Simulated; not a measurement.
# Al3Eu3H2Ni, PBE: a self-consistent calculation at fixed positions

Program: an electronic-structure code (development build), plane waves with its own PAW datasets. The cell is a known structure type with other elements put in, then strained and with its atoms displaced. It was generated, and needn't be a real material.

## Input

Lengths are in Å, energies in eV and positions fractional. Keys for the starting density, mixing and convergence are left out.

```yaml
crystal:
  lattice:
    - [3.538172, 6.014154, 0.0059]
    - [-3.479333, 5.980183, -0.040437]
    - [0.02772, -0.011928, 4.047025]
  atoms:
    - { symbol: Al, position: [0.236535, 0.781253, 0.508652] }
    - { symbol: Al, position: [0.772627, 0.989944, 0.480246] }
    - { symbol: Al, position: [0.984793, 0.235421, 0.524854] }
    - { symbol: Eu, position: [0.600596, 0.40843, 0.999671] }
    - { symbol: Eu, position: [0.413572, 0.996047, 0.989668] }
    - { symbol: Eu, position: [0.005861, 0.601446, 0.99583] }
    - { symbol: H, position: [0.335356, 0.332732, 0.494869] }
    - { symbol: H, position: [0.672156, 0.654362, 0.501199] }
    - { symbol: Ni, position: [0.010255, 0.999519, 0.00935] }
kpoints:
  mp_grid: { grid: [3, 3, 5], shift: [0.0, 0.5, 0.0] }
magnetization:
  spin_polarized: false
scf:
  occupations: { method: fermi_dirac }
  lower_state_search: "off"
hamiltonian:
  pseudopotentials: { kind: paw }
  xc: pbe
basis:
  ecutwfc: 420
```

## Result

- Free energy: -33765.3305 eV per cell, -3751.7034 eV per atom (its zero depends on the PAW datasets)
- Energy extrapolated to zero smearing: -33764.0832 eV per cell
- Valence electrons: 80
- k-points at the start of the run: 23
- Spin: not polarised

Electrons near each atom are the smooth valence density's integral over a sphere (radii in Å: Al 1.40, Eu 1.40, H 0.66, Ni 1.38). The spheres may overlap, only waves up to 11 Å⁻¹ are summed, and the values aren't ionic charges.

| Atom | Electrons |
|---|---|
| Al 1 | 2.15 |
| Al 2 | 2.12 |
| Al 3 | 2.14 |
| Eu 4 | 14.79 |
| Eu 5 | 14.79 |
| Eu 6 | 14.79 |
| H 7 | 0.52 |
| H 8 | 0.52 |
| Ni 9 | 17.80 |

Long-wave Fourier components of the smooth valence density, as its integral over the cell times exp(-iG·r), in electrons:

| h k l | d, Å | Re | Im |
|---|---|---|---|
| 1 0 0 | 6.082 | 8.85 | -0.33 |
| 0 1 0 | 6.031 | 9.24 | 1.21 |
| 1 1 0 | 5.997 | 9.49 | -0.81 |
| 0 0 1 | 4.047 | 45.9 | 0.33 |
| 1 -1 0 | 3.508 | 0.67 | -21.4 |
| 2 1 0 | 3.488 | 3.44 | 20.4 |
| 1 2 0 | 3.459 | -0.25 | -21.2 |
| 0 1 -1 | 3.383 | 7.44 | 1.33 |
| 1 0 1 | 3.383 | 7.54 | -1.64 |
| 1 1 -1 | 3.364 | 7.07 | 1.05 |
| 1 0 -1 | 3.356 | 6.74 | 0.45 |
| 1 1 1 | 3.345 | 7.92 | -2.04 |
| 0 1 1 | 3.338 | 7.27 | 0.37 |
| 2 0 0 | 3.041 | 29.5 | -2.94 |

This state isn't known to be the ground state.
